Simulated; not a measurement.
# Si2Cl6Ba2Na2, PBE: a self-consistent calculation at fixed positions

Program: an electronic-structure code (development build), plane waves with its own PAW datasets. The cell is a known structure type with other elements put in, then strained and with its atoms displaced. It was generated, and needn't be a real material.

## Input

Lengths are in Å, energies in eV and positions fractional. Keys for the starting density, mixing and convergence are left out.

```yaml
crystal:
  lattice:
    - [5.776179, 3.34694, 0.003993]
    - [5.783526, -3.359573, 0.000358]
    - [1.158334, -0.005255, -7.349534]
  atoms:
    - { symbol: Si, position: [0.832108, 0.827077, 0.753798] }
    - { symbol: Si, position: [0.162374, 0.162347, 0.245005] }
    - { symbol: Cl, position: [0.711818, 0.701275, 0.678071] }
    - { symbol: Cl, position: [0.301861, 0.295282, 0.318515] }
    - { symbol: Ba, position: [0.171157, 0.168188, 0.745165] }
    - { symbol: Ba, position: [0.841451, 0.834905, 0.2479] }
    - { symbol: Cl, position: [0.679723, 0.11462, 0.792762] }
    - { symbol: Cl, position: [0.894147, 0.31926, 0.207551] }
    - { symbol: Cl, position: [0.325192, 0.882309, 0.211103] }
    - { symbol: Cl, position: [0.104839, 0.691414, 0.784749] }
    - { symbol: Na, position: [0.489334, 0.510792, 0.999427] }
    - { symbol: Na, position: [0.499399, 0.493173, 0.499025] }
kpoints:
  mp_grid: { grid: [3, 3, 3], shift: [0.5, 0.0, 0.0] }
magnetization:
  spin_polarized: false
scf:
  occupations: { method: gaussian, width: 0.1772 }
  lower_state_search: "off"
hamiltonian:
  pseudopotentials: { kind: paw }
  xc: pbe
basis:
  ecutwfc: 420
```

## Result

- Free energy: -22603.0185 eV per cell, -1883.5849 eV per atom (its zero depends on the PAW datasets)
- Energy extrapolated to zero smearing: -22602.9432 eV per cell
- Valence electrons: 88
- k-points at the start of the run: 14
- Spin: not polarised

Electrons near each atom are the smooth valence density's integral over a sphere (radii in Å: Si 1.40, Cl 1.28, Ba 1.40, Na 1.40). The spheres may overlap, only waves up to 11 Å⁻¹ are summed, and the values aren't ionic charges.

| Atom | Electrons |
|---|---|
| Si 1 | 7.48 |
| Si 2 | 7.20 |
| Cl 3 | 6.79 |
| Cl 4 | 6.64 |
| Ba 5 | 7.41 |
| Ba 6 | 7.41 |
| Cl 7 | 6.66 |
| Cl 8 | 6.78 |
| Cl 9 | 6.71 |
| Cl 10 | 6.78 |
| Na 11 | 8.31 |
| Na 12 | 8.30 |

Long-wave Fourier components of the smooth valence density, as its integral over the cell times exp(-iG·r), in electrons:

| h k l | d, Å | Re | Im |
|---|---|---|---|
| 0 0 1 | 7.350 | 0.84 | -0.05 |
| 0 1 0 | 5.788 | -5.20 | 0.42 |
| 1 0 0 | 5.778 | -4.94 | -0.56 |
| 1 1 0 | 5.710 | 2.65 | 0.76 |
| 1 1 1 | 4.892 | -3.17 | -0.91 |
| 0 1 1 | 4.734 | -3.16 | 0.79 |
| 1 0 1 | 4.724 | -3.72 | 0.03 |
| 0 1 -1 | 4.381 | 7.26 | 0.72 |
| 1 0 -1 | 4.380 | 7.35 | -0.30 |
| 1 1 -1 | 4.204 | 12.0 | 0.11 |
| 0 0 2 | 3.675 | -18.6 | -0.55 |
| 1 -1 0 | 3.353 | 19.0 | -0.15 |
| 1 1 2 | 3.335 | 9.03 | 0.54 |
| 1 2 0 | 3.313 | -19.9 | 0.44 |

This state isn't known to be the ground state.
